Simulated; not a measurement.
# Mo2P2O10In3Ag6Tm3, RPBE: a self-consistent calculation at fixed positions

Program: an electronic-structure code (development build), plane waves with its own PAW datasets. The cell is a stack of two films. It was generated, and needn't be a real material.

## Input

Lengths are in Å, energies in eV and positions fractional. Keys for the starting density, mixing and convergence are left out.

```yaml
crystal:
  lattice:
    - [5.014151, 0.011809, -0.030682]
    - [0.055935, -4.91079, -0.038108]
    - [-0.10705, 0.131535, 17.24979]
  atoms:
    - { symbol: Mo, position: [0.527464, 0.876335, 0.09637] }
    - { symbol: Mo, position: [0.261959, 0.603331, 0.289251] }
    - { symbol: P, position: [0.000435, 0.129035, 0.205974] }
    - { symbol: P, position: [0.065184, 0.630676, 0.024238] }
    - { symbol: O, position: [0.55833, 0.090702, 0.003683] }
    - { symbol: O, position: [0.490012, 0.715457, 0.208422] }
    - { symbol: O, position: [0.216668, 0.063255, 0.129484] }
    - { symbol: O, position: [0.44789, 0.305081, 0.331749] }
    - { symbol: O, position: [0.969942, 0.451316, 0.249179] }
    - { symbol: O, position: [0.34394, 0.637877, 0.042353] }
    - { symbol: O, position: [0.747254, 0.009524, 0.194074] }
    - { symbol: O, position: [0.421937, 0.875497, 0.378254] }
    - { symbol: O, position: [0.026219, 0.909005, 0.282823] }
    - { symbol: O, position: [0.815867, 0.632508, 0.072935] }
    - { symbol: In, position: [0.300183, 0.59225, 0.462911] }
    - { symbol: In, position: [0.731932, 0.068962, 0.651888] }
    - { symbol: In, position: [0.296001, 0.636494, 0.830109] }
    - { symbol: Ag, position: [0.777702, 0.618018, 0.550639] }
    - { symbol: Ag, position: [0.277981, 0.08728, 0.734988] }
    - { symbol: Ag, position: [0.80178, 0.591583, 0.932547] }
    - { symbol: Ag, position: [0.30407, 0.088479, 0.549856] }
    - { symbol: Ag, position: [0.764105, 0.598673, 0.743073] }
    - { symbol: Ag, position: [0.303807, 0.107087, 0.934982] }
    - { symbol: Tm, position: [0.797881, 0.116671, 0.466785] }
    - { symbol: Tm, position: [0.296881, 0.5969, 0.658596] }
    - { symbol: Tm, position: [0.811068, 0.112199, 0.837029] }
kpoints:
  mp_grid: { grid: [4, 4, 1], shift: [0.5, 0.5, 0.5] }
magnetization:
  spin_polarized: false
scf:
  occupations: { method: fermi_dirac }
  lower_state_search: "off"
hamiltonian:
  pseudopotentials: { kind: paw }
  xc: rpbe
basis:
  ecutwfc: 420
```

## Result

- Free energy: -118304.8068 eV per cell, -4550.1849 eV per atom (its zero depends on the PAW datasets)
- Energy extrapolated to zero smearing: -118304.1255 eV per cell
- Valence electrons: 320
- k-points at the start of the run: 8
- Spin: not polarised

Electrons near each atom are the smooth valence density's integral over a sphere (radii in Å: Mo 1.40, P 1.39, O 0.95, In 1.40, Ag 1.40, Tm 1.40). The spheres may overlap, only waves up to 11 Å⁻¹ are summed, and the values aren't ionic charges.

| Atom | Electrons |
|---|---|
| Mo 1 | 13.88 |
| Mo 2 | 13.65 |
| P 3 | 7.98 |
| P 4 | 8.26 |
| O 5 | 5.82 |
| O 6 | 5.66 |
| O 7 | 5.78 |
| O 8 | 5.56 |
| O 9 | 5.84 |
| O 10 | 6.19 |
| O 11 | 6.05 |
| O 12 | 5.55 |
| O 13 | 5.81 |
| O 14 | 5.98 |
| In 15 | 11.55 |
| In 16 | 11.61 |
| In 17 | 11.54 |
| Ag 18 | 18.18 |
| Ag 19 | 18.25 |
| Ag 20 | 18.37 |
| Ag 21 | 18.18 |
| Ag 22 | 18.23 |
| Ag 23 | 18.69 |
| Tm 24 | 20.86 |
| Tm 25 | 21.04 |
| Tm 26 | 20.95 |

Long-wave Fourier components of the smooth valence density, as its integral over the cell times exp(-iG·r), in electrons:

| h k l | d, Å | Re | Im |
|---|---|---|---|
| 0 0 1 | 17.247 | -9.97 | 48.9 |
| 0 0 2 | 8.624 | 3.21 | -3.75 |
| 0 0 3 | 5.749 | -11.9 | 11.9 |
| 1 0 0 | 5.014 | -19.1 | -2.70 |
| 0 1 0 | 4.910 | 16.0 | 18.9 |
| 1 0 -1 | 4.830 | 8.94 | 5.66 |
| 1 0 1 | 4.799 | -9.39 | 6.79 |
| 0 1 -1 | 4.742 | -3.97 | 10.4 |
| 0 1 1 | 4.704 | 14.9 | 4.57 |
| 1 0 -2 | 4.357 | -0.39 | 1.49 |
| 0 0 4 | 4.312 | 26.9 | 5.13 |
| 1 0 2 | 4.312 | -18.0 | 29.3 |
| 0 1 -2 | 4.296 | -11.8 | -8.37 |
| 0 1 2 | 4.239 | 32.6 | -5.47 |

This state isn't known to be the ground state.
